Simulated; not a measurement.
# KMgF3, r2SCAN: a self-consistent calculation at fixed positions

Program: an electronic-structure code (development build), plane waves with its own PAW datasets. The cell matches entry 9006966 of the Crystallography Open Database, at 1.045 times its volume per atom.

## Input

Lengths are in Å, energies in eV and positions fractional. Keys for the starting density, mixing and convergence are left out.

```yaml
crystal:
  lattice:
    - [4.048951, 0.0, 0.0]
    - [0.0, 4.048951, 0.0]
    - [0.0, 0.0, 4.048951]
  atoms:
    - { symbol: K, position: [0.5, 0.5, 0.5] }
    - { symbol: Mg, position: [0.0, 0.0, 0.0] }
    - { symbol: F, position: [0.5, 0.0, 0.0] }
    - { symbol: F, position: [0.0, 0.5, 0.0] }
    - { symbol: F, position: [0.0, 0.0, 0.5] }
kpoints:
  mp_grid: { grid: [5, 5, 5], shift: [0.5, 0.5, 0.5] }
magnetization:
  spin_polarized: false
scf:
  occupations: { method: fermi_dirac }
  lower_state_search: "off"
hamiltonian:
  pseudopotentials: { kind: paw }
  xc: r2scan
basis:
  ecutwfc: 500
```

## Result

- Free energy: -5907.3011 eV per cell, -1181.4602 eV per atom (its zero depends on the PAW datasets)
- Energy extrapolated to zero smearing: -5907.3011 eV per cell
- Valence electrons: 40
- k-points at the start of the run: 10
- Spin: not polarised

Electrons near each atom are the smooth valence density's integral over a sphere (radii in Å: K 1.40, Mg 1.40, F 0.96). The spheres may overlap, only waves up to 11 Å⁻¹ are summed, and the values aren't ionic charges.

| Atom | Electrons |
|---|---|
| K 1 | 7.84 |
| Mg 2 | 9.65 |
| F 3 | 6.77 |
| F 4 | 6.77 |
| F 5 | 6.77 |

Long-wave Fourier components of the smooth valence density, as its integral over the cell times exp(-iG·r), in electrons:

| h k l | d, Å | Re | Im |
|---|---|---|---|
| 0 0 1 | 4.049 | 7.84 | 0.00 |
| 0 1 0 | 4.049 | 7.84 | 0.00 |
| 1 0 0 | 4.049 | 7.84 | 0.00 |
| 0 1 1 | 2.863 | 6.34 | 0.00 |
| 0 1 -1 | 2.863 | 6.34 | 0.00 |
| 1 0 1 | 2.863 | 6.34 | 0.00 |
| 1 0 -1 | 2.863 | 6.34 | 0.00 |
| 1 1 0 | 2.863 | 6.34 | 0.00 |
| 1 -1 0 | 2.863 | 6.34 | 0.00 |
| 1 1 1 | 2.338 | -11.6 | 0.00 |
| 1 1 -1 | 2.338 | -11.6 | 0.00 |
| 1 -1 1 | 2.338 | -11.6 | 0.00 |
| 1 -1 -1 | 2.338 | -11.6 | 0.00 |
| 0 0 2 | 2.025 | 21.1 | 0.00 |

This state isn't known to be the ground state.
